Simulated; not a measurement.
# CrF6MgCl, PBE: a self-consistent calculation at fixed positions

Program: an electronic-structure code (development build), plane waves with its own PAW datasets. The cell is a crystal's, with a point defect. It was generated, and needn't be a real material.

## Input

Lengths are in Å, energies in eV and positions fractional. Keys for the starting density, mixing and convergence are left out.

```yaml
crystal:
  lattice:
    - [5.382339, -0.051265, -0.037246]
    - [-2.735566, 4.776902, -0.007582]
    - [-0.002454, -3.193548, 4.641789]
  atoms:
    - { symbol: Cr, position: [0.964925, 0.973333, 0.006208], spin: 3.0 }
    - { symbol: F, position: [0.230099, 0.881392, 0.762934] }
    - { symbol: F, position: [0.885458, 0.137733, 0.774304] }
    - { symbol: F, position: [0.728374, 0.579991, 0.793693] }
    - { symbol: F, position: [0.767522, 0.061578, 0.224473] }
    - { symbol: F, position: [0.137183, 0.885966, 0.217433] }
    - { symbol: F, position: [0.37137, 0.525104, 0.240691] }
    - { symbol: Mg, position: [0.492125, 0.961261, 0.506979] }
    - { symbol: Cl, position: [0.200173, 0.426186, 0.643892] }
kpoints:
  mp_grid: { grid: [4, 5, 4], shift: [0.5, 0.0, 0.0] }
magnetization:
  spin_polarized: true
scf:
  occupations: { method: fermi_dirac, width: 0.0849 }
hamiltonian:
  pseudopotentials: { kind: paw }
  xc: pbe
total_charge: -2
basis:
  ecutwfc: 420
```

## Result

- Free energy: -11221.0479 eV per cell, -1246.7831 eV per atom (its zero depends on the PAW datasets)
- Energy extrapolated to zero smearing: -11221.0477 eV per cell
- Valence electrons: 75
- k-points at the start of the run: 40
- Spin: collinear
- Total spin moment of the cell: about 3.0 μB

Electrons near each atom are the smooth valence density's integral over a sphere (radii in Å: Cr 1.40, F 0.96, Mg 1.40, Cl 1.28). The spheres may overlap, only waves up to 11 Å⁻¹ are summed, and the values aren't ionic charges. The spin moments are the program's own, from other spheres that don't overlap.

| Atom | Electrons | Spin moment, μB |
|---|---|---|
| Cr 1 | 16.02 | 1.90 |
| F 2 | 6.78 | 0.01 |
| F 3 | 6.78 | -0.01 |
| F 4 | 6.99 | 0.09 |
| F 5 | 6.88 | 0.06 |
| F 6 | 6.78 | 0.02 |
| F 7 | 6.79 | 0.00 |
| Mg 8 | 9.55 | 0.00 |
| Cl 9 | 6.55 | -0.01 |

Long-wave Fourier components of the smooth valence density, as its integral over the cell times exp(-iG·r), in electrons:

| h k l | d, Å | Re | Im |
|---|---|---|---|
| 0 0 1 | 4.624 | 5.78 | 4.08 |
| 0 1 -1 | 4.510 | 5.11 | 7.02 |
| 1 -1 0 | 4.478 | 6.00 | 8.63 |
| 1 0 0 | 4.381 | 9.53 | -2.14 |
| 0 1 0 | 3.899 | 21.0 | 6.70 |
| 1 0 -1 | 3.891 | 21.3 | 2.52 |
| 1 -1 1 | 3.891 | 22.9 | -6.83 |
| 0 1 -2 | 2.816 | 10.8 | 1.16 |
| 1 -1 -1 | 2.804 | 10.9 | -1.70 |
| 1 0 1 | 2.756 | 12.4 | 9.22 |
| 1 -2 1 | 2.752 | 5.39 | -8.57 |
| 1 1 -1 | 2.707 | 4.04 | 9.75 |
| 2 -1 0 | 2.691 | 5.61 | 2.28 |
| 1 0 -2 | 2.401 | 2.87 | 2.79 |

This state isn't known to be the ground state.
